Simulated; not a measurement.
# Sb2Rb2Mn2, PBE: a self-consistent calculation at fixed positions

Program: an electronic-structure code (development build), plane waves with its own PAW datasets. The cell matches entry 1538916 of the Crystallography Open Database, at 0.989 times its volume per atom.

## Input

Lengths are in Å, energies in eV and positions fractional. Keys for the starting density, mixing and convergence are left out.

```yaml
crystal:
  lattice:
    - [4.715105, 0.0, 0.0]
    - [0.0, 4.715105, 0.0]
    - [0.0, 0.0, 8.432574]
  atoms:
    - { symbol: Sb, position: [0.0, 0.5, 0.178] }
    - { symbol: Sb, position: [0.5, 0.0, 0.822] }
    - { symbol: Rb, position: [0.0, 0.5, 0.646] }
    - { symbol: Rb, position: [0.5, 0.0, 0.354] }
    - { symbol: Mn, position: [0.0, 0.0, 0.0] }
    - { symbol: Mn, position: [0.5, 0.5, 0.0] }
kpoints:
  mp_grid: { grid: [4, 4, 2], shift: [0.5, 0.5, 0.5] }
magnetization:
  spin_polarized: false
scf:
  occupations: { method: fermi_dirac }
  lower_state_search: "off"
hamiltonian:
  pseudopotentials: { kind: paw }
  xc: pbe
basis:
  ecutwfc: 420
```

## Result

- Free energy: -27299.3333 eV per cell, -4549.8889 eV per atom (its zero depends on the PAW datasets)
- Energy extrapolated to zero smearing: -27299.1298 eV per cell
- Valence electrons: 78
- k-points at the start of the run: 3
- Spin: not polarised

Electrons near each atom are the smooth valence density's integral over a sphere (radii in Å: Sb 1.40, Rb 1.40, Mn 1.40). The spheres may overlap, only waves up to 11 Å⁻¹ are summed, and the values aren't ionic charges.

| Atom | Electrons |
|---|---|
| Sb 1 | 13.14 |
| Sb 2 | 13.14 |
| Rb 3 | 7.48 |
| Rb 4 | 7.48 |
| Mn 5 | 14.10 |
| Mn 6 | 14.10 |

Long-wave Fourier components of the smooth valence density, as its integral over the cell times exp(-iG·r), in electrons:

| h k l | d, Å | Re | Im |
|---|---|---|---|
| 0 0 1 | 8.433 | 31.1 | 0.00 |
| 0 0 2 | 4.216 | 7.35 | 0.00 |
| 0 1 1 | 4.115 | 0.00 | 10.9 |
| 0 1 -1 | 4.115 | 0.00 | -10.9 |
| 1 0 1 | 4.115 | 0.00 | -10.9 |
| 1 0 -1 | 4.115 | 0.00 | 10.9 |
| 1 1 0 | 3.334 | -6.77 | 0.00 |
| 1 -1 0 | 3.334 | -6.77 | 0.00 |
| 0 1 2 | 3.143 | 0.00 | 22.9 |
| 0 1 -2 | 3.143 | 0.00 | -22.9 |
| 1 0 2 | 3.143 | 0.00 | -22.9 |
| 1 0 -2 | 3.143 | 0.00 | 22.9 |
| 1 1 1 | 3.100 | 18.6 | 0.00 |
| 1 1 -1 | 3.100 | 18.6 | 0.00 |

This state isn't known to be the ground state.
